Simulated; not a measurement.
# Y2Mn2O6, PBE: a self-consistent calculation at fixed positions

Program: an electronic-structure code (development build), plane waves with its own PAW datasets. The cell is strained, with displaced atoms. It was generated, and needn't be a real material.

## Input

Lengths are in Å, energies in eV and positions fractional. Keys for the starting density, mixing and convergence are left out.

```yaml
crystal:
  lattice:
    - [1.78392, 3.22916, 0.043382]
    - [-3.575819, 0.004601, -0.091825]
    - [0.287192, -0.00914, 11.217114]
  atoms:
    - { symbol: "Y", position: [0.022361, 0.023996, 0.007294] }
    - { symbol: "Y", position: [0.026923, 0.989411, 0.491284] }
    - { symbol: Mn, position: [0.681034, 0.347567, 0.245589] }
    - { symbol: Mn, position: [0.338912, 0.672566, 0.758317] }
    - { symbol: O, position: [0.014325, 0.015692, 0.238307] }
    - { symbol: O, position: [0.022669, 0.02013, 0.745029] }
    - { symbol: O, position: [0.68874, 0.367565, 0.084791] }
    - { symbol: O, position: [0.337929, 0.65393, 0.59333] }
    - { symbol: O, position: [0.685264, 0.317323, 0.411094] }
    - { symbol: O, position: [0.32499, 0.662208, 0.90991] }
kpoints:
  mp_grid: { grid: [6, 6, 2], shift: [0.0, 0.5, 0.0] }
magnetization:
  spin_polarized: false
scf:
  occupations: { method: fermi_dirac }
  lower_state_search: "off"
hamiltonian:
  pseudopotentials: { kind: paw }
  xc: pbe
basis:
  ecutwfc: 420
```

## Result

- Free energy: -18906.5105 eV per cell, -1890.6510 eV per atom (its zero depends on the PAW datasets)
- Energy extrapolated to zero smearing: -18906.2244 eV per cell
- Valence electrons: 88
- k-points at the start of the run: 36
- Spin: not polarised

Electrons near each atom are the smooth valence density's integral over a sphere (radii in Å: Y 1.40, Mn 1.40, O 0.95). The spheres may overlap, only waves up to 11 Å⁻¹ are summed, and the values aren't ionic charges.

| Atom | Electrons |
|---|---|
| Y 1 | 8.96 |
| Y 2 | 8.90 |
| Mn 3 | 15.13 |
| Mn 4 | 15.44 |
| O 5 | 5.57 |
| O 6 | 5.55 |
| O 7 | 5.80 |
| O 8 | 5.72 |
| O 9 | 5.76 |
| O 10 | 5.81 |

Long-wave Fourier components of the smooth valence density, as its integral over the cell times exp(-iG·r), in electrons:

| h k l | d, Å | Re | Im |
|---|---|---|---|
| 0 0 1 | 11.206 | 1.53 | -0.72 |
| 0 0 2 | 5.603 | -10.8 | -0.39 |
| 0 0 3 | 3.735 | -2.64 | -2.03 |
| 1 0 0 | 3.231 | 2.10 | -1.64 |
| 0 1 0 | 3.130 | -1.06 | -0.76 |
| 1 -1 0 | 3.123 | 0.01 | -0.74 |
| 1 0 -1 | 3.106 | -27.3 | 2.15 |
| 1 0 1 | 3.104 | 27.6 | -2.47 |
| 0 1 -1 | 3.051 | 24.5 | -0.59 |
| 1 -1 1 | 3.043 | -25.9 | 0.47 |
| 0 1 1 | 2.979 | -26.5 | 0.29 |
| 1 -1 -1 | 2.975 | 26.2 | 0.77 |
| 0 0 4 | 2.801 | 26.6 | 0.93 |
| 1 0 -2 | 2.801 | 5.85 | 0.38 |

This state isn't known to be the ground state.
